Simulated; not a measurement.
# BrLuF4Bi2, PBEsol: a self-consistent calculation at fixed positions

Program: an electronic-structure code (development build), plane waves with its own PAW datasets. The cell is a known structure type with other elements put in, at an estimated volume. It was generated, and needn't be a real material.

## Input

Lengths are in Å, energies in eV and positions fractional. Keys for the starting density, mixing and convergence are left out.

```yaml
crystal:
  lattice:
    - [4.045097, 0.0, 0.0]
    - [0.0, 4.045097, 0.0]
    - [0.0, 0.0, 9.369998]
  atoms:
    - { symbol: Br, position: [0.0, 0.0, 0.5] }
    - { symbol: Lu, position: [0.0, 0.0, 0.0] }
    - { symbol: F, position: [0.5, 0.0, 0.848] }
    - { symbol: F, position: [0.0, 0.5, 0.848] }
    - { symbol: F, position: [0.5, 0.0, 0.152] }
    - { symbol: F, position: [0.0, 0.5, 0.152] }
    - { symbol: Bi, position: [0.5, 0.5, 0.7193] }
    - { symbol: Bi, position: [0.5, 0.5, 0.2807] }
kpoints:
  mp_grid: { grid: [5, 5, 2], shift: [0.0, 0.0, 0.5] }
magnetization:
  spin_polarized: false
scf:
  occupations: { method: fermi_dirac }
  lower_state_search: "off"
hamiltonian:
  pseudopotentials: { kind: paw }
  xc: pbesol
basis:
  ecutwfc: 420
```

## Result

- Free energy: -45035.4324 eV per cell, -5629.4290 eV per atom (its zero depends on the PAW datasets)
- Energy extrapolated to zero smearing: -45035.3477 eV per cell
- Valence electrons: 90
- k-points at the start of the run: 6
- Spin: not polarised

Electrons near each atom are the smooth valence density's integral over a sphere (radii in Å: Br 1.40, Lu 1.40, F 0.96, Bi 1.40). The spheres may overlap, only waves up to 11 Å⁻¹ are summed, and the values aren't ionic charges.

| Atom | Electrons |
|---|---|
| Br 1 | 5.94 |
| Lu 2 | 22.59 |
| F 3 | 6.69 |
| F 4 | 6.69 |
| F 5 | 6.69 |
| F 6 | 6.69 |
| Bi 7 | 12.68 |
| Bi 8 | 12.68 |

Long-wave Fourier components of the smooth valence density, as its integral over the cell times exp(-iG·r), in electrons:

| h k l | d, Å | Re | Im |
|---|---|---|---|
| 0 0 1 | 9.370 | 27.6 | 0.00 |
| 0 0 2 | 4.685 | -3.15 | 0.00 |
| 0 1 0 | 4.045 | 3.54 | 0.00 |
| 1 0 0 | 4.045 | 3.54 | 0.00 |
| 0 1 1 | 3.714 | 18.6 | 0.00 |
| 0 1 -1 | 3.714 | 18.6 | 0.00 |
| 1 0 1 | 3.714 | 18.6 | 0.00 |
| 1 0 -1 | 3.714 | 18.6 | 0.00 |
| 0 0 3 | 3.123 | 2.17 | 0.00 |
| 0 1 2 | 3.062 | 35.0 | 0.00 |
| 0 1 -2 | 3.062 | 35.0 | 0.00 |
| 1 0 2 | 3.062 | 35.0 | 0.00 |
| 1 0 -2 | 3.062 | 35.0 | 0.00 |
| 1 1 0 | 2.860 | 13.0 | 0.00 |

This state isn't known to be the ground state.
